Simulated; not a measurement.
# Rh4Ni4Tm4, r2SCAN: a self-consistent calculation at fixed positions

Program: an electronic-structure code (development build), plane waves with its own PAW datasets. The cell is a known structure type with other elements put in, then strained and with its atoms displaced. It was generated, and needn't be a real material.

## Input

Lengths are in Å, energies in eV and positions fractional. Keys for the starting density, mixing and convergence are left out.

```yaml
crystal:
  lattice:
    - [6.676969, -0.002262, -0.002204]
    - [-0.001304, 3.832238, -0.034177]
    - [-0.002656, -0.071436, 8.199869]
  atoms:
    - { symbol: Rh, position: [0.265134, 0.21614, 0.376343] }
    - { symbol: Rh, position: [0.240551, 0.727794, 0.896928] }
    - { symbol: Rh, position: [0.737681, 0.259573, 0.127148] }
    - { symbol: Rh, position: [0.754517, 0.805224, 0.641956] }
    - { symbol: Ni, position: [0.157285, 0.242405, 0.027894] }
    - { symbol: Ni, position: [0.35825, 0.806832, 0.569107] }
    - { symbol: Ni, position: [0.664851, 0.274758, 0.442163] }
    - { symbol: Ni, position: [0.863991, 0.750735, 0.95578] }
    - { symbol: Tm, position: [0.037919, 0.302983, 0.668134] }
    - { symbol: Tm, position: [0.469809, 0.736672, 0.173481] }
    - { symbol: Tm, position: [0.515307, 0.252368, 0.833364] }
    - { symbol: Tm, position: [0.98064, 0.796132, 0.330295] }
kpoints:
  mp_grid: { grid: [3, 5, 3], shift: [0.0, 0.5, 0.0] }
magnetization:
  spin_polarized: false
scf:
  occupations: { method: fermi_dirac }
  lower_state_search: standard
hamiltonian:
  pseudopotentials: { kind: paw }
  xc: r2scan
basis:
  ecutwfc: 500
```

## Result

- Free energy: -100732.0264 eV per cell, -8394.3355 eV per atom (its zero depends on the PAW datasets)
- Energy extrapolated to zero smearing: -100731.2412 eV per cell
- Valence electrons: 232
- k-points at the start of the run: 23
- Spin: not polarised

Electrons near each atom are the smooth valence density's integral over a sphere (radii in Å: Rh 1.40, Ni 1.38, Tm 1.40). The spheres may overlap, only waves up to 11 Å⁻¹ are summed, and the values aren't ionic charges.

| Atom | Electrons |
|---|---|
| Rh 1 | 16.42 |
| Rh 2 | 16.62 |
| Rh 3 | 16.44 |
| Rh 4 | 16.37 |
| Ni 5 | 17.86 |
| Ni 6 | 17.57 |
| Ni 7 | 17.51 |
| Ni 8 | 17.59 |
| Tm 9 | 21.03 |
| Tm 10 | 21.10 |
| Tm 11 | 21.04 |
| Tm 12 | 21.02 |

Long-wave Fourier components of the smooth valence density, as its integral over the cell times exp(-iG·r), in electrons:

| h k l | d, Å | Re | Im |
|---|---|---|---|
| 0 0 1 | 8.199 | 3.97 | 1.73 |
| 1 0 0 | 6.677 | -0.45 | -4.24 |
| 1 0 -1 | 5.179 | -4.54 | -5.43 |
| 1 0 1 | 5.176 | 2.39 | -0.72 |
| 0 0 2 | 4.099 | 10.8 | 1.75 |
| 0 1 0 | 3.832 | 5.76 | -1.18 |
| 0 1 -1 | 3.495 | -16.3 | 6.86 |
| 1 0 -2 | 3.495 | -6.31 | -8.09 |
| 1 0 2 | 3.493 | 15.9 | -0.72 |
| 0 1 1 | 3.448 | -0.49 | -1.82 |
| 2 0 0 | 3.338 | -0.90 | 1.55 |
| 1 -1 0 | 3.324 | -0.46 | -5.89 |
| 1 1 0 | 3.322 | -0.95 | 2.30 |
| 1 -1 1 | 3.097 | 2.67 | -4.50 |

This state isn't known to be the ground state.
